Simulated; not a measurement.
# CdICl6H3, a composed functional: a self-consistent calculation at fixed positions

Program: an electronic-structure code (development build), plane waves with its own PAW datasets. The cell is a known structure type with other elements put in, at an estimated volume, with no exact symmetry. It was generated, and needn't be a real material.

## Input

Lengths are in Å, energies in eV and positions fractional. Keys for the starting density, mixing and convergence are left out.

```yaml
crystal:
  lattice:
    - [5.798022, 0.0, 0.0]
    - [2.82172, 5.749429, 0.0]
    - [1.585211, 2.370792, 6.136004]
  atoms:
    - { symbol: Cd, position: [0.0, 0.0, 0.0] }
    - { symbol: I, position: [0.52212, 0.52248, 0.48254] }
    - { symbol: Cl, position: [0.7799, 0.4264, 0.7348] }
    - { symbol: Cl, position: [0.5422, 0.89, 0.3179] }
    - { symbol: Cl, position: [0.5049, 0.1288, 0.6672] }
    - { symbol: H, position: [0.692883, 0.131804, 0.69924] }
    - { symbol: Cl, position: [0.271, 0.5785, 0.2407] }
    - { symbol: Cl, position: [0.87, 0.3415, 0.2739] }
    - { symbol: H, position: [0.938767, 0.269294, 0.44834] }
    - { symbol: Cl, position: [0.1726, 0.6679, 0.7013] }
    - { symbol: H, position: [0.208726, 0.547688, 0.885459] }
kpoints:
  mp_grid: { grid: [4, 4, 3], shift: [0.5, 0.0, 0.5] }
magnetization:
  spin_polarized: false
scf:
  occupations: { method: fermi_dirac }
  lower_state_search: "off"
hamiltonian:
  pseudopotentials: { kind: paw }
  xc:
    exchange: { pbe: { weight: 1.0, kappa: 0.855, mu: 0.2161 } }
    correlation: pbesol
basis:
  ecutwfc: 420
```

## Result

- Free energy: -22311.6211 eV per cell, -2028.3292 eV per atom (its zero depends on the PAW datasets)
- Energy extrapolated to zero smearing: -22311.5631 eV per cell
- Valence electrons: 82
- k-points at the start of the run: 24
- Spin: not polarised

Electrons near each atom are the smooth valence density's integral over a sphere (radii in Å: Cd 1.40, I 1.40, Cl 1.28, H 0.66). The spheres may overlap, only waves up to 11 Å⁻¹ are summed, and the values aren't ionic charges.

| Atom | Electrons |
|---|---|
| Cd 1 | 18.81 |
| I 2 | 16.02 |
| Cl 3 | 6.45 |
| Cl 4 | 6.39 |
| Cl 5 | 6.63 |
| H 6 | 0.97 |
| Cl 7 | 6.42 |
| Cl 8 | 6.68 |
| H 9 | 0.97 |
| Cl 10 | 6.69 |
| H 11 | 0.93 |

Long-wave Fourier components of the smooth valence density, as its integral over the cell times exp(-iG·r), in electrons:

| h k l | d, Å | Re | Im |
|---|---|---|---|
| 0 0 1 | 6.136 | -5.11 | -1.09 |
| 0 1 0 | 5.363 | -4.29 | 0.76 |
| 1 0 0 | 5.195 | 0.04 | 2.93 |
| 0 1 1 | 5.036 | 30.7 | 0.52 |
| 1 1 0 | 4.769 | 30.4 | -2.72 |
| 1 1 1 | 4.727 | -0.46 | 3.89 |
| 1 0 1 | 4.091 | 29.8 | -1.77 |
| 1 0 -1 | 3.850 | 30.7 | -4.71 |
| 0 1 -1 | 3.466 | 21.6 | -1.50 |
| 1 1 -1 | 3.223 | 11.1 | 3.09 |
| 0 1 2 | 3.208 | 8.48 | -0.26 |
| 1 1 2 | 3.183 | 28.4 | -2.23 |
| 1 2 1 | 3.173 | 16.8 | -1.41 |
| 1 -1 0 | 3.167 | 7.45 | 3.08 |

This state isn't known to be the ground state.
